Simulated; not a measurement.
# OsCaBa2O6, PBE +U with spin-orbit coupling: a self-consistent calculation at fixed positions

Program: an electronic-structure code (development build), plane waves with its own PAW datasets. The cell is a known structure type with other elements put in, at an estimated volume. It was generated, and needn't be a real material.

## Input

Lengths are in Å, energies in eV and positions fractional. Keys for the starting density, mixing and convergence are left out.

```yaml
crystal:
  lattice:
    - [0.0, 4.18612815, 4.18612815]
    - [4.18612815, 0.0, 4.18612815]
    - [4.18612815, 4.18612815, 0.0]
  atoms:
    - { symbol: Os, position: [0.0, 0.0, 0.0] }
    - { symbol: Ca, position: [0.5, 0.5, 0.5] }
    - { symbol: Ba, position: [0.25, 0.25, 0.25] }
    - { symbol: Ba, position: [0.75, 0.75, 0.75] }
    - { symbol: O, position: [0.772328023, 0.227671977, 0.227671977] }
    - { symbol: O, position: [0.227671977, 0.772328023, 0.772328023] }
    - { symbol: O, position: [0.227671977, 0.772328023, 0.227671977] }
    - { symbol: O, position: [0.772328023, 0.227671977, 0.772328023] }
    - { symbol: O, position: [0.227671977, 0.227671977, 0.772328023] }
    - { symbol: O, position: [0.772328023, 0.772328023, 0.227671977] }
kpoints:
  mp_grid: { grid: [4, 4, 4], shift: [0.0, 0.0, 0.0] }
magnetization:
  noncollinear: true
  spin_orbit: true
scf:
  occupations: { method: fermi_dirac }
hamiltonian:
  pseudopotentials: { kind: paw_fr }
  xc: pbe
  hubbard:
    projectors: all-electron-ortho-atomic
    sites: [{ species: Os, l: d, u: 3.66, j: 0.52 }]
basis:
  ecutwfc: 420
```

## Result

- Free energy: -28548.6222 eV per cell, -2854.8622 eV per atom (its zero depends on the PAW datasets)
- Energy extrapolated to zero smearing: -28548.5342 eV per cell
- Valence electrons: 82
- k-points at the start of the run: 8
- Spin: spinor wavefunctions, with every site's spin moment under 0.01 μB

Electrons near each atom are the smooth valence density's integral over a sphere (radii in Å: Os 1.40, Ca 1.40, Ba 1.40, O 0.95). The spheres may overlap, only waves up to 11 Å⁻¹ are summed, and the values aren't ionic charges.

| Atom | Electrons |
|---|---|
| Os 1 | 16.00 |
| Ca 2 | 8.80 |
| Ba 3 | 7.36 |
| Ba 4 | 7.36 |
| O 5 | 5.71 |
| O 6 | 5.71 |
| O 7 | 5.71 |
| O 8 | 5.71 |
| O 9 | 5.71 |
| O 10 | 5.71 |

Eigenvalues of the Hubbard occupation matrices (spin and orbital together):

- Os 1 5d: 0.43 0.43 0.45 0.45 0.45 0.45 0.76 0.76 0.76 0.76

Long-wave Fourier components of the smooth valence density, as its integral over the cell times exp(-iG·r), in electrons:

| h k l | d, Å | Re | Im |
|---|---|---|---|
| 0 0 1 | 4.834 | 9.22 | 0.00 |
| 0 1 0 | 4.834 | 9.22 | 0.00 |
| 1 0 0 | 4.834 | 9.22 | 0.00 |
| 1 1 1 | 4.834 | 9.22 | 0.00 |
| 0 1 1 | 4.186 | 18.5 | 0.00 |
| 1 0 1 | 4.186 | 18.5 | 0.00 |
| 1 1 0 | 4.186 | 18.5 | 0.00 |
| 0 1 -1 | 2.960 | 12.7 | 0.00 |
| 1 0 -1 | 2.960 | 12.7 | 0.00 |
| 1 1 2 | 2.960 | 12.7 | 0.00 |
| 1 2 1 | 2.960 | 12.7 | 0.00 |
| 1 -1 0 | 2.960 | 12.7 | 0.00 |
| 2 1 1 | 2.960 | 12.7 | 0.00 |
| 0 1 2 | 2.524 | 1.41 | 0.00 |

A later search on this cell and these settings reached a state 30 meV per atom lower, so the state above isn't the ground state.
